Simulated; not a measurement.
# N8Ge6, PBE: a self-consistent calculation at fixed positions

Program: an electronic-structure code (development build), plane waves with its own PAW datasets. The cell is strained, with displaced atoms. It was generated, and needn't be a real material.

## Input

Lengths are in Å, energies in eV and positions fractional. Keys for the starting density, mixing and convergence are left out.

```yaml
crystal:
  lattice:
    - [-3.451309, 3.455293, 3.453753]
    - [3.447679, -3.450879, 3.445709]
    - [3.450889, 3.450458, -3.449339]
  atoms:
    - { symbol: "N", position: [0.552655, 0.555926, 0.542733] }
    - { symbol: "N", position: [0.440007, 0.502454, 4.5e-05] }
    - { symbol: "N", position: [0.501625, 0.996463, 0.945616] }
    - { symbol: "N", position: [0.016036, 0.453251, 0.516506] }
    - { symbol: "N", position: [0.940218, 0.494156, 0.989478] }
    - { symbol: "N", position: [0.056806, 0.051175, 0.049538] }
    - { symbol: "N", position: [0.996108, 0.939255, 0.490183] }
    - { symbol: "N", position: [0.498416, 0.997534, 0.446251] }
    - { symbol: Ge, position: [0.24912, 0.127769, 0.870787] }
    - { symbol: Ge, position: [0.877322, 0.265838, 0.134721] }
    - { symbol: Ge, position: [0.76312, 0.385877, 0.633451] }
    - { symbol: Ge, position: [0.622794, 0.723724, 0.36096] }
    - { symbol: Ge, position: [0.137945, 0.876824, 0.254142] }
    - { symbol: Ge, position: [0.382376, 0.630582, 0.756558] }
kpoints:
  mp_grid: { grid: [4, 4, 4], shift: [0.5, 0.0, 0.0] }
magnetization:
  spin_polarized: false
scf:
  occupations: { method: fermi_dirac }
  lower_state_search: "off"
hamiltonian:
  pseudopotentials: { kind: paw }
  xc: pbe
basis:
  ecutwfc: 420
```

## Result

- Free energy: -28840.4013 eV per cell, -2060.0287 eV per atom (its zero depends on the PAW datasets)
- Energy extrapolated to zero smearing: -28840.4012 eV per cell
- Valence electrons: 124
- k-points at the start of the run: 32
- Spin: not polarised

Electrons near each atom are the smooth valence density's integral over a sphere (radii in Å: N 1.02, Ge 1.40). The spheres may overlap, only waves up to 11 Å⁻¹ are summed, and the values aren't ionic charges.

| Atom | Electrons |
|---|---|
| N 1 | 5.11 |
| N 2 | 5.19 |
| N 3 | 5.06 |
| N 4 | 5.12 |
| N 5 | 5.14 |
| N 6 | 5.00 |
| N 7 | 5.06 |
| N 8 | 5.01 |
| Ge 9 | 13.97 |
| Ge 10 | 13.84 |
| Ge 11 | 14.06 |
| Ge 12 | 14.27 |
| Ge 13 | 14.08 |
| Ge 14 | 14.19 |

Long-wave Fourier components of the smooth valence density, as its integral over the cell times exp(-iG·r), in electrons:

| h k l | d, Å | Re | Im |
|---|---|---|---|
| 1 0 0 | 4.884 | -0.11 | -0.98 |
| 1 0 -1 | 4.881 | -1.14 | -0.99 |
| 1 -1 0 | 4.881 | -0.16 | -1.25 |
| 0 0 1 | 4.880 | 0.58 | -0.24 |
| 0 1 -1 | 4.878 | -0.30 | -0.86 |
| 0 1 0 | 4.876 | -3.33 | 1.10 |
| 1 -1 1 | 3.453 | -1.28 | 0.29 |
| 1 1 -1 | 3.450 | 0.40 | 1.86 |
| 1 -1 -1 | 3.449 | 0.03 | 1.77 |
| 2 -1 0 | 2.820 | -18.0 | -29.9 |
| 2 0 -1 | 2.819 | 17.3 | 27.7 |
| 1 0 1 | 2.819 | 14.9 | -27.8 |
| 2 -1 -1 | 2.819 | -18.3 | -33.3 |
| 0 1 -2 | 2.817 | 17.3 | -29.2 |

This state isn't known to be the ground state.
